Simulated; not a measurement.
# O8K4As4, PBE: a self-consistent calculation at fixed positions

Program: an electronic-structure code (development build), plane waves with its own PAW datasets. The cell is disordered. It was generated, and needn't be a real material.

## Input

Lengths are in Å, energies in eV and positions fractional. Keys for the starting density, mixing and convergence are left out.

```yaml
crystal:
  lattice:
    - [7.332307, -0.95945, -0.458887]
    - [-0.809734, 6.30639, -0.834578]
    - [-0.9301, -0.22092, 6.843677]
  atoms:
    - { symbol: O, position: [0.019921, 0.606753, 0.074172] }
    - { symbol: O, position: [0.594152, 0.3019, 0.989083] }
    - { symbol: O, position: [0.155039, 0.893414, 0.071669] }
    - { symbol: O, position: [0.055762, 0.812017, 0.674671] }
    - { symbol: K, position: [0.861041, 0.316055, 0.319315] }
    - { symbol: K, position: [0.26276, 0.34285, 0.091537] }
    - { symbol: K, position: [0.52323, 0.342938, 0.597859] }
    - { symbol: K, position: [0.695316, 0.758144, 0.028165] }
    - { symbol: O, position: [0.980527, 0.966216, 0.877495] }
    - { symbol: O, position: [0.876555, 0.013698, 0.60741] }
    - { symbol: O, position: [0.935288, 0.561601, 0.791553] }
    - { symbol: O, position: [0.164289, 0.240901, 0.511419] }
    - { symbol: As, position: [0.847733, 0.237213, 0.871561] }
    - { symbol: As, position: [0.349322, 0.963148, 0.857907] }
    - { symbol: As, position: [0.57128, 0.701851, 0.376167] }
    - { symbol: As, position: [0.583331, 0.92144, 0.661852] }
kpoints:
  mp_grid: { grid: [3, 3, 3], shift: [0.5, 0.5, 0.5] }
magnetization:
  spin_polarized: false
scf:
  occupations: { method: cold, width: 0.0529 }
  lower_state_search: "off"
hamiltonian:
  pseudopotentials: { kind: paw }
  xc: pbe
basis:
  ecutwfc: 420
```

## Result

- Free energy: -30091.0090 eV per cell, -1880.6881 eV per atom (its zero depends on the PAW datasets)
- Energy extrapolated to zero smearing: -30091.0118 eV per cell
- Valence electrons: 144
- k-points at the start of the run: 14
- Spin: not polarised

Electrons near each atom are the smooth valence density's integral over a sphere (radii in Å: O 0.95, K 1.40, As 1.40). The spheres may overlap, only waves up to 11 Å⁻¹ are summed, and the values aren't ionic charges.

| Atom | Electrons |
|---|---|
| O 1 | 5.31 |
| O 2 | 5.47 |
| O 3 | 5.30 |
| O 4 | 5.27 |
| K 5 | 7.87 |
| K 6 | 7.91 |
| K 7 | 7.97 |
| K 8 | 7.94 |
| O 9 | 5.34 |
| O 10 | 5.36 |
| O 11 | 5.30 |
| O 12 | 5.31 |
| As 13 | 13.88 |
| As 14 | 13.77 |
| As 15 | 14.06 |
| As 16 | 14.33 |

Long-wave Fourier components of the smooth valence density, as the integral over the cell of the density times exp(-iG·r), in electrons:

| h k l | d, Å | Re | Im |
|---|---|---|---|
| 1 0 0 | 6.984 | -2.99 | 17.2 |
| 0 0 1 | 6.647 | 13.9 | 27.9 |
| 0 1 0 | 6.094 | 17.3 | 0.82 |
| 1 0 -1 | 5.504 | 20.3 | -9.24 |
| 1 -1 0 | 5.399 | -4.61 | 5.21 |
| 0 1 -1 | 5.018 | -0.88 | -32.2 |
| 1 0 1 | 4.333 | 9.67 | -3.92 |
| 1 -1 -1 | 4.201 | -21.7 | -1.78 |
| 1 -1 1 | 4.181 | -6.05 | -35.5 |
| 0 1 1 | 4.103 | 4.37 | 23.2 |
| 1 1 0 | 4.063 | -4.00 | -16.2 |
| 1 1 -1 | 3.977 | 11.2 | 0.46 |
| 2 0 0 | 3.492 | 13.5 | -4.56 |
| 2 -1 0 | 3.478 | -28.4 | -13.1 |

This state isn't known to be the ground state.
